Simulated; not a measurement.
# Re2Se2, BLYP: a self-consistent calculation at fixed positions

Program: an electronic-structure code (development build), plane waves with its own PAW datasets. The cell is a known structure type with other elements put in, at an estimated volume. It was generated, and needn't be a real material.

## Input

Lengths are in Å, energies in eV and positions fractional. Keys for the starting density, mixing and convergence are left out.

```yaml
crystal:
  lattice:
    - [1.88798442, 3.27008371, 0.0]
    - [-1.88798442, 3.27008371, 0.0]
    - [0.0, 0.0, 5.86798352]
  atoms:
    - { symbol: Re, position: [0.0, 0.0, 0.0] }
    - { symbol: Re, position: [0.0, 0.0, 0.5] }
    - { symbol: Se, position: [0.33333, 0.33334, 0.25] }
    - { symbol: Se, position: [0.66666, 0.66667, 0.75] }
kpoints:
  mp_grid: { grid: [6, 6, 3], shift: [0.0, 0.0, 0.0] }
magnetization:
  spin_polarized: false
scf:
  occupations: { method: fermi_dirac }
  lower_state_search: "off"
hamiltonian:
  pseudopotentials: { kind: paw }
  xc: blyp
basis:
  ecutwfc: 420
```

## Result

- Free energy: -32742.2461 eV per cell, -8185.5615 eV per atom (its zero depends on the PAW datasets)
- Energy extrapolated to zero smearing: -32742.1778 eV per cell
- Valence electrons: 62
- k-points at the start of the run: 14
- Spin: not polarised

Electrons near each atom are the smooth valence density's integral over a sphere (radii in Å: Re 1.40, Se 1.40). The spheres may overlap, only waves up to 11 Å⁻¹ are summed, and the values aren't ionic charges.

| Atom | Electrons |
|---|---|
| Re 1 | 13.69 |
| Re 2 | 13.69 |
| Se 3 | 15.39 |
| Se 4 | 15.39 |

Long-wave Fourier components of the smooth valence density, as its integral over the cell times exp(-iG·r), in electrons:

| h k l | d, Å | Re | Im |
|---|---|---|---|
| 0 1 0 | 3.270 | 6.52 | 0.00 |
| 1 1 0 | 3.270 | 6.52 | 0.00 |
| 1 0 0 | 3.270 | 6.52 | 0.00 |
| 0 0 2 | 2.934 | -5.17 | 0.00 |
| 0 1 1 | 2.857 | -18.2 | 0.00 |
| 0 1 -1 | 2.857 | 18.2 | 0.00 |
| 1 1 1 | 2.857 | 18.2 | 0.00 |
| 1 1 -1 | 2.857 | -18.2 | 0.00 |
| 1 0 1 | 2.857 | -18.2 | 0.00 |
| 1 0 -1 | 2.857 | 18.2 | 0.00 |
| 0 1 2 | 2.184 | 19.2 | 0.00 |
| 0 1 -2 | 2.184 | 19.2 | 0.00 |
| 1 1 2 | 2.184 | 19.2 | 0.00 |
| 1 1 -2 | 2.184 | 19.2 | 0.00 |

This state isn't known to be the ground state.
